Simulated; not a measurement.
# Hg4S4Cl4Cu4, PBE: a self-consistent calculation at fixed positions

Program: an electronic-structure code (development build), plane waves with its own PAW datasets. The cell is disordered. It was generated, and needn't be a real material.

## Input

Lengths are in Å, energies in eV and positions fractional. Keys for the starting density, mixing and convergence are left out.

```yaml
crystal:
  lattice:
    - [6.632137, 1.833388, -0.018216]
    - [-0.418174, 6.647103, 0.622222]
    - [-0.922695, -2.116727, 8.659838]
  atoms:
    - { symbol: Hg, position: [0.274413, 0.890035, 0.394379] }
    - { symbol: Hg, position: [0.351964, 0.406075, 0.35007] }
    - { symbol: S, position: [0.881451, 0.152148, 0.4243] }
    - { symbol: S, position: [0.279574, 0.294509, 0.022536] }
    - { symbol: S, position: [0.725717, 0.563863, 0.458174] }
    - { symbol: S, position: [0.860542, 0.136928, 0.722093] }
    - { symbol: Hg, position: [0.438367, 0.625357, 0.676264] }
    - { symbol: Hg, position: [0.698228, 0.900098, 0.894802] }
    - { symbol: Cl, position: [0.015546, 0.780622, 0.571685] }
    - { symbol: Cl, position: [0.407266, 0.219947, 0.743878] }
    - { symbol: Cl, position: [0.62344, 0.51839, 0.150266] }
    - { symbol: Cl, position: [0.979217, 0.162951, 0.144499] }
    - { symbol: Cu, position: [0.216584, 0.87231, 0.94094] }
    - { symbol: Cu, position: [0.001565, 0.514152, 0.791647] }
    - { symbol: Cu, position: [0.999309, 0.657194, 0.141503] }
    - { symbol: Cu, position: [0.574111, 0.981952, 0.210522] }
kpoints:
  mp_grid: { grid: [3, 3, 2], shift: [0.5, 0.0, 0.5] }
magnetization:
  spin_polarized: false
scf:
  occupations: { method: fermi_dirac }
  lower_state_search: "off"
hamiltonian:
  pseudopotentials: { kind: paw }
  xc: pbe
basis:
  ecutwfc: 420
```

## Result

- Free energy: -89671.8418 eV per cell, -5604.4901 eV per atom (its zero depends on the PAW datasets)
- Energy extrapolated to zero smearing: -89671.6620 eV per cell
- Valence electrons: 208
- k-points at the start of the run: 9
- Spin: not polarised

Electrons near each atom are the smooth valence density's integral over a sphere (radii in Å: Hg 1.40, S 1.32, Cl 1.28, Cu 1.40). The spheres may overlap, only waves up to 11 Å⁻¹ are summed, and the values aren't ionic charges.

| Atom | Electrons |
|---|---|
| Hg 1 | 18.46 |
| Hg 2 | 18.45 |
| S 3 | 4.86 |
| S 4 | 4.89 |
| S 5 | 4.88 |
| S 6 | 4.93 |
| Hg 7 | 18.43 |
| Hg 8 | 18.42 |
| Cl 9 | 6.09 |
| Cl 10 | 6.08 |
| Cl 11 | 6.07 |
| Cl 12 | 6.06 |
| Cu 13 | 17.87 |
| Cu 14 | 17.89 |
| Cu 15 | 17.88 |
| Cu 16 | 17.90 |

Long-wave Fourier components of the smooth valence density, as the integral over the cell of the density times exp(-iG·r), in electrons:

| h k l | d, Å | Re | Im |
|---|---|---|---|
| 0 0 1 | 8.788 | 14.5 | -6.40 |
| 1 0 0 | 6.669 | -4.60 | -23.0 |
| 0 1 0 | 6.510 | 2.87 | 40.4 |
| 1 0 -1 | 5.714 | 24.6 | 4.23 |
| 0 1 -1 | 5.525 | 26.0 | 25.1 |
| 1 1 0 | 5.162 | -8.34 | 15.6 |
| 1 0 1 | 4.985 | 12.2 | 24.1 |
| 0 1 1 | 4.979 | 7.15 | -1.99 |
| 1 1 -1 | 4.886 | -38.2 | 5.45 |
| 0 0 2 | 4.394 | -25.6 | 17.0 |
| 1 -1 0 | 4.278 | -21.3 | 1.22 |
| 1 1 1 | 4.114 | -18.3 | 16.2 |
| 1 0 -2 | 3.932 | -8.83 | -4.85 |
| 1 -1 -1 | 3.876 | -0.43 | -5.00 |

This state isn't known to be the ground state.
